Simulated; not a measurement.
# Rb3MgSc2O9, BLYP: a self-consistent calculation at fixed positions

Program: an electronic-structure code (development build), plane waves with its own PAW datasets. The cell is a known structure type with other elements put in, then strained and with its atoms displaced. It was generated, and needn't be a real material.

## Input

Lengths are in Å, energies in eV and positions fractional. Keys for the starting density, mixing and convergence are left out.

```yaml
crystal:
  lattice:
    - [5.959595, 0.153439, -0.122783]
    - [-2.846915, 5.070052, 0.056144]
    - [-0.150679, -0.007436, 7.576515]
  atoms:
    - { symbol: Rb, position: [0.315418, 0.670307, 0.669648] }
    - { symbol: Rb, position: [0.641191, 0.332708, 0.322252] }
    - { symbol: Rb, position: [0.008775, 0.003441, 0.011522] }
    - { symbol: Mg, position: [0.000738, 0.986146, 0.514567] }
    - { symbol: Sc, position: [0.340354, 0.688831, 0.186611] }
    - { symbol: Sc, position: [0.681909, 0.359343, 0.823416] }
    - { symbol: O, position: [0.500538, 0.01341, 0.000403] }
    - { symbol: O, position: [0.003315, 0.490743, 0.002074] }
    - { symbol: O, position: [0.508792, 0.489802, 0.002596] }
    - { symbol: O, position: [0.182779, 0.3367, 0.323313] }
    - { symbol: O, position: [0.647326, 0.830469, 0.31522] }
    - { symbol: O, position: [0.16971, 0.834244, 0.333925] }
    - { symbol: O, position: [0.323998, 0.146974, 0.679269] }
    - { symbol: O, position: [0.823201, 0.66339, 0.675396] }
    - { symbol: O, position: [0.826171, 0.178123, 0.667338] }
kpoints:
  mp_grid: { grid: [4, 4, 3], shift: [0.5, 0.5, 0.0] }
magnetization:
  spin_polarized: false
scf:
  occupations: { method: gaussian, width: 0.2085 }
  lower_state_search: "off"
hamiltonian:
  pseudopotentials: { kind: paw }
  xc: blyp
basis:
  ecutwfc: 420
```

## Result

- Free energy: -21174.6834 eV per cell, -1411.6456 eV per atom (its zero depends on the PAW datasets)
- Energy extrapolated to zero smearing: -21174.4082 eV per cell
- Valence electrons: 113
- k-points at the start of the run: 24
- Spin: not polarised

Electrons near each atom are the smooth valence density's integral over a sphere (radii in Å: Rb 1.40, Mg 1.40, Sc 1.40, O 0.95). The spheres may overlap, only waves up to 11 Å⁻¹ are summed, and the values aren't ionic charges.

| Atom | Electrons |
|---|---|
| Rb 1 | 7.50 |
| Rb 2 | 7.52 |
| Rb 3 | 7.51 |
| Mg 4 | 9.22 |
| Sc 5 | 10.31 |
| Sc 6 | 10.18 |
| O 7 | 5.43 |
| O 8 | 5.46 |
| O 9 | 5.44 |
| O 10 | 5.43 |
| O 11 | 5.54 |
| O 12 | 5.52 |
| O 13 | 5.46 |
| O 14 | 5.56 |
| O 15 | 5.45 |

Long-wave Fourier components of the smooth valence density, as its integral over the cell times exp(-iG·r), in electrons:

| h k l | d, Å | Re | Im |
|---|---|---|---|
| 0 0 1 | 7.572 | 1.13 | -0.43 |
| 1 0 0 | 5.269 | -1.36 | -1.09 |
| 0 1 0 | 5.142 | -0.16 | 1.13 |
| 1 -1 0 | 5.039 | -1.00 | -3.67 |
| 1 0 -1 | 4.400 | 2.42 | -2.02 |
| 1 -1 -1 | 4.262 | -21.8 | 0.03 |
| 0 1 -1 | 4.255 | -21.5 | -1.12 |
| 1 0 1 | 4.254 | -22.1 | 4.95 |
| 0 1 1 | 4.253 | 0.56 | -3.02 |
| 1 -1 1 | 4.131 | 2.69 | -0.41 |
| 0 0 2 | 3.786 | -5.59 | -2.45 |
| 1 0 -2 | 3.128 | 19.4 | 3.01 |
| 1 -1 -2 | 3.078 | 1.89 | -0.69 |
| 0 1 -2 | 3.049 | 2.72 | 1.71 |

This state isn't known to be the ground state.
